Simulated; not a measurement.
# Pd2YbSi2, PBE +U with spin-orbit coupling: a self-consistent calculation at fixed positions

Program: an electronic-structure code (development build), plane waves with its own PAW datasets. The cell is strained, with displaced atoms. It was generated, and needn't be a real material.

## Input

Lengths are in Å, energies in eV and positions fractional. Keys for the starting density, mixing and convergence are left out.

```yaml
crystal:
  lattice:
    - [-0.043026, 4.14951, 0.110428]
    - [4.283726, -0.043026, 0.112398]
    - [1.984951, 1.920215, -4.888207]
  atoms:
    - { symbol: Pd, position: [0.793575, 0.286226, 0.464139], spin: 1, spin_axis: [0.35354, 0.34201, -0.87065] }
    - { symbol: Pd, position: [0.225787, 0.749786, 0.51872], spin: 1, spin_axis: [0.35354, 0.34201, -0.87065] }
    - { symbol: Yb, position: [0.007434, 0.008216, 0.992401], spin: 1, spin_axis: [0.35354, 0.34201, -0.87065] }
    - { symbol: Si, position: [0.421441, 0.395514, 0.239832] }
    - { symbol: Si, position: [0.631647, 0.651964, 0.733823] }
kpoints:
  mp_grid: { grid: [5, 5, 4], shift: [0.0, 0.0, 0.0] }
magnetization:
  noncollinear: true
  spin_orbit: true
scf:
  occupations: { method: gaussian, width: 0.0515 }
hamiltonian:
  pseudopotentials: { kind: paw_fr }
  xc: pbe
  hubbard:
    projectors: all-electron-ortho-atomic
    sites:
      - { species: Pd, l: d, u_eff: 3.75 }
      - { species: Yb, l: f, u_eff: 4.68 }
basis:
  ecutwfc: 420
```

## Result

- Free energy: -29033.2198 eV per cell, -5806.6440 eV per atom (its zero depends on the PAW datasets)
- Energy extrapolated to zero smearing: -29033.2183 eV per cell
- Valence electrons: 68
- k-points at the start of the run: 100
- Spin: spinor wavefunctions, with every site's spin moment under 0.01 μB

Electrons near each atom are the smooth valence density's integral over a sphere (radii in Å: Pd 1.40, Yb 1.40, Si 1.40). The spheres may overlap, only waves up to 11 Å⁻¹ are summed, and the values aren't ionic charges.

| Atom | Electrons |
|---|---|
| Pd 1 | 17.65 |
| Pd 2 | 17.64 |
| Yb 3 | 22.04 |
| Si 4 | 3.59 |
| Si 5 | 3.61 |

Eigenvalues of the Hubbard occupation matrices (spin and orbital together):

- Pd 1 4d: 0.92 0.92 0.93 0.93 0.94 0.94 0.95 0.95 0.96 0.96
- Pd 2 4d: 0.92 0.92 0.93 0.93 0.94 0.94 0.95 0.95 0.96 0.96
- Yb 3 4f: 0.98 0.98 0.98 0.98 0.98 0.98 0.99 0.99 0.99 0.99 1.00 1.00 1.00 1.00

Long-wave Fourier components of the smooth valence density, as its integral over the cell times exp(-iG·r), in electrons:

| h k l | d, Å | Re | Im |
|---|---|---|---|
| 0 0 1 | 4.989 | -9.68 | -0.65 |
| 0 1 0 | 4.011 | 13.1 | -0.20 |
| 1 0 0 | 3.903 | 21.7 | -0.73 |
| 0 1 1 | 3.857 | 14.5 | 0.20 |
| 1 0 1 | 3.756 | 15.3 | 0.21 |
| 1 -1 0 | 3.011 | -4.71 | -1.19 |
| 1 1 1 | 2.944 | -4.43 | 1.43 |
| 0 1 -1 | 2.697 | 22.3 | -2.77 |
| 1 0 -1 | 2.665 | 8.17 | -0.75 |
| 1 1 0 | 2.624 | 34.5 | -4.91 |
| 1 -1 -1 | 2.579 | 34.7 | -0.67 |
| 1 -1 1 | 2.576 | 34.9 | 2.95 |
| 0 1 2 | 2.560 | 20.2 | 0.64 |
| 1 0 2 | 2.528 | 12.9 | 0.58 |

This state isn't known to be the ground state.
